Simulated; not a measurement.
# Ni2ScIr, PBE +U: a self-consistent calculation at fixed positions

Program: an electronic-structure code (development build), plane waves with its own PAW datasets. The cell is a known structure type with other elements put in, then strained and with its atoms displaced. It was generated, and needn't be a real material.

## Input

Lengths are in Å, energies in eV and positions fractional. Keys for the starting density, mixing and convergence are left out.

```yaml
crystal:
  lattice:
    - [0.064819, 2.959829, 2.995586]
    - [2.969891, 0.032813, 3.027591]
    - [3.055721, 3.077665, -0.053018]
  atoms:
    - { symbol: Ni, position: [0.256445, 0.225862, 0.243911], spin: -2.0 }
    - { symbol: Ni, position: [0.731369, 0.763946, 0.733956], spin: -2.0 }
    - { symbol: Sc, position: [0.510258, 0.500582, 0.473808], spin: 0.0 }
    - { symbol: Ir, position: [0.979478, 0.018481, 0.988703], spin: 1.0 }
kpoints:
  mp_grid: { grid: [5, 5, 5], shift: [0.5, 0.0, 0.0] }
magnetization:
  spin_polarized: true
scf:
  occupations: { method: gaussian, width: 0.0191 }
hamiltonian:
  pseudopotentials: { kind: paw }
  xc: pbe
  hubbard:
    projectors: all-electron-ortho-atomic
    sites: [{ species: Ni, l: d, u_eff: 4.9 }]
basis:
  ecutwfc: 420
```

## Result

- Free energy: -25747.4457 eV per cell, -6436.8614 eV per atom (its zero depends on the PAW datasets)
- Energy extrapolated to zero smearing: -25747.4454 eV per cell
- Valence electrons: 64
- k-points at the start of the run: 63
- Spin: collinear
- Total spin moment of the cell: about -1.6 μB

Electrons near each atom are the smooth valence density's integral over a sphere (radii in Å: Ni 1.38, Sc 1.40, Ir 1.40). The spheres may overlap, only waves up to 11 Å⁻¹ are summed, and the values aren't ionic charges. The spin moments are the program's own, from other spheres that don't overlap.

| Atom | Electrons | Spin moment, μB |
|---|---|---|
| Ni 1 | 17.90 | -0.87 |
| Ni 2 | 17.87 | -0.89 |
| Sc 3 | 9.94 | 0.11 |
| Ir 4 | 16.14 | -0.13 |

Long-wave Fourier components of the smooth valence density, as its integral over the cell times exp(-iG·r), in electrons:

| h k l | d, Å | Re | Im |
|---|---|---|---|
| 0 0 1 | 3.571 | 3.46 | -0.45 |
| 1 1 1 | 3.489 | 3.94 | 0.23 |
| 0 1 0 | 3.436 | 7.57 | -1.18 |
| 1 0 0 | 3.388 | 1.80 | 1.82 |
| 1 1 0 | 3.037 | -10.9 | -2.25 |
| 1 0 1 | 2.999 | -10.8 | -0.29 |
| 0 1 1 | 2.978 | -10.8 | -2.18 |
| 1 1 2 | 2.168 | 32.5 | 6.78 |
| 0 1 -1 | 2.164 | 32.9 | -2.79 |
| 1 0 -1 | 2.132 | 32.7 | -1.32 |
| 1 2 1 | 2.120 | 32.1 | 3.93 |
| 2 1 1 | 2.105 | 31.9 | 5.32 |
| 1 -1 0 | 2.062 | 30.9 | 1.33 |
| 1 1 -1 | 1.852 | 2.76 | 0.56 |

This state isn't known to be the ground state.
